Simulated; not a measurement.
# Hf2Cs2Se6Zn2, PBE: a self-consistent calculation at fixed positions

Program: an electronic-structure code (development build), plane waves with its own PAW datasets. The cell is a known structure type with other elements put in, then strained and with its atoms displaced. It was generated, and needn't be a real material.

## Input

Lengths are in Å, energies in eV and positions fractional. Keys for the starting density, mixing and convergence are left out.

```yaml
crystal:
  lattice:
    - [3.929702, -0.002047, -0.10027]
    - [1.968784, -7.646476, -0.229955]
    - [0.26446, -0.246886, -10.521659]
  atoms:
    - { symbol: Hf, position: [0.998026, 0.000809, 0.000463] }
    - { symbol: Hf, position: [0.009708, 0.996906, 0.493806] }
    - { symbol: Cs, position: [0.759109, 0.513743, 0.74676] }
    - { symbol: Cs, position: [0.275209, 0.487636, 0.251324] }
    - { symbol: Se, position: [0.365787, 0.243589, 0.944517] }
    - { symbol: Se, position: [0.616471, 0.762051, 0.439251] }
    - { symbol: Se, position: [0.61636, 0.76004, 0.061447] }
    - { symbol: Se, position: [0.397238, 0.237241, 0.55192] }
    - { symbol: Se, position: [0.055393, 0.889973, 0.75216] }
    - { symbol: Se, position: [0.952427, 0.110471, 0.248316] }
    - { symbol: Zn, position: [0.454137, 0.077774, 0.751767] }
    - { symbol: Zn, position: [0.541183, 0.913786, 0.246432] }
kpoints:
  mp_grid: { grid: [5, 3, 2], shift: [0.5, 0.5, 0.5] }
magnetization:
  spin_polarized: false
scf:
  occupations: { method: fermi_dirac }
  lower_state_search: "off"
hamiltonian:
  pseudopotentials: { kind: paw }
  xc: pbe
basis:
  ecutwfc: 420
```

## Result

- Free energy: -82248.5445 eV per cell, -6854.0454 eV per atom (its zero depends on the PAW datasets)
- Energy extrapolated to zero smearing: -82248.4198 eV per cell
- Valence electrons: 190
- k-points at the start of the run: 15
- Spin: not polarised

Electrons near each atom are the smooth valence density's integral over a sphere (radii in Å: Hf 1.40, Cs 1.40, Se 1.40, Zn 1.40). The spheres may overlap, only waves up to 11 Å⁻¹ are summed, and the values aren't ionic charges.

| Atom | Electrons |
|---|---|
| Hf 1 | 23.87 |
| Hf 2 | 23.86 |
| Cs 3 | 6.71 |
| Cs 4 | 6.71 |
| Se 5 | 15.13 |
| Se 6 | 15.20 |
| Se 7 | 15.18 |
| Se 8 | 15.14 |
| Se 9 | 15.19 |
| Se 10 | 15.22 |
| Zn 11 | 11.50 |
| Zn 12 | 11.62 |

Long-wave Fourier components of the smooth valence density, as its integral over the cell times exp(-iG·r), in electrons:

| h k l | d, Å | Re | Im |
|---|---|---|---|
| 0 0 1 | 10.503 | 0.41 | -2.39 |
| 0 1 0 | 7.639 | 79.8 | 0.86 |
| 0 1 1 | 6.321 | 11.7 | -1.25 |
| 0 1 -1 | 6.044 | -11.4 | 0.42 |
| 0 0 2 | 5.251 | 25.7 | 1.71 |
| 0 1 2 | 4.426 | 17.9 | -0.48 |
| 0 1 -2 | 4.236 | 16.3 | -3.08 |
| 0 2 0 | 3.820 | 12.9 | 1.45 |
| 1 0 0 | 3.803 | 7.78 | -1.93 |
| 1 1 0 | 3.802 | 8.42 | -2.12 |
| 1 1 1 | 3.646 | -18.0 | -1.45 |
| 0 2 1 | 3.645 | -4.45 | 0.95 |
| 1 0 1 | 3.619 | 17.7 | 0.60 |
| 0 2 -1 | 3.537 | 4.52 | -1.26 |

This state isn't known to be the ground state.
